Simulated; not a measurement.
# YOs2Si2, PBE: a self-consistent calculation at fixed positions

Program: an electronic-structure code (development build), plane waves with its own PAW datasets. The cell is strained, with displaced atoms. It was generated, and needn't be a real material.

## Input

Lengths are in Å, energies in eV and positions fractional. Keys for the starting density, mixing and convergence are left out.

```yaml
crystal:
  lattice:
    - [-0.062566, 4.348563, -0.026798]
    - [4.217881, -0.062566, -0.014817]
    - [2.095018, 2.174397, -4.874487]
  atoms:
    - { symbol: "Y", position: [0.029703, 0.053397, 0.954819] }
    - { symbol: Os, position: [0.764262, 0.284945, 0.502616] }
    - { symbol: Os, position: [0.230596, 0.734477, 0.491643] }
    - { symbol: Si, position: [0.376982, 0.346195, 0.268401] }
    - { symbol: Si, position: [0.616, 0.630518, 0.715525] }
kpoints:
  mp_grid: { grid: [5, 5, 4], shift: [0.0, 0.0, 0.0] }
magnetization:
  spin_polarized: false
scf:
  occupations: { method: fermi_dirac, width: 0.051 }
  lower_state_search: "off"
hamiltonian:
  pseudopotentials: { kind: paw }
  xc: pbe
basis:
  ecutwfc: 420
```

## Result

- Free energy: -27891.9703 eV per cell, -5578.3941 eV per atom (its zero depends on the PAW datasets)
- Energy extrapolated to zero smearing: -27891.9605 eV per cell
- Valence electrons: 51
- k-points at the start of the run: 51
- Spin: not polarised

Electrons near each atom are the smooth valence density's integral over a sphere (radii in Å: Y 1.40, Os 1.40, Si 1.40). The spheres may overlap, only waves up to 11 Å⁻¹ are summed, and the values aren't ionic charges.

| Atom | Electrons |
|---|---|
| Y 1 | 8.83 |
| Os 2 | 15.15 |
| Os 3 | 15.12 |
| Si 4 | 3.91 |
| Si 5 | 4.13 |

Long-wave Fourier components of the smooth valence density, as its integral over the cell times exp(-iG·r), in electrons:

| h k l | d, Å | Re | Im |
|---|---|---|---|
| 0 0 1 | 4.853 | -18.8 | 1.75 |
| 1 0 1 | 3.986 | 1.47 | 0.39 |
| 1 0 0 | 3.948 | 6.29 | -1.30 |
| 0 1 1 | 3.878 | 8.63 | -0.86 |
| 0 1 0 | 3.857 | 0.42 | -2.19 |
| 1 -1 0 | 3.072 | -11.0 | -0.79 |
| 1 1 1 | 2.983 | -10.2 | -0.41 |
| 1 0 2 | 2.611 | 8.00 | 1.92 |
| 1 -1 1 | 2.600 | 18.9 | 3.30 |
| 1 -1 -1 | 2.591 | 19.4 | 0.37 |
| 1 0 -1 | 2.580 | 3.78 | -1.98 |
| 0 1 2 | 2.576 | 1.79 | 1.31 |
| 0 1 -1 | 2.558 | 6.40 | -2.56 |
| 1 1 2 | 2.558 | 18.1 | -0.06 |

This state isn't known to be the ground state.
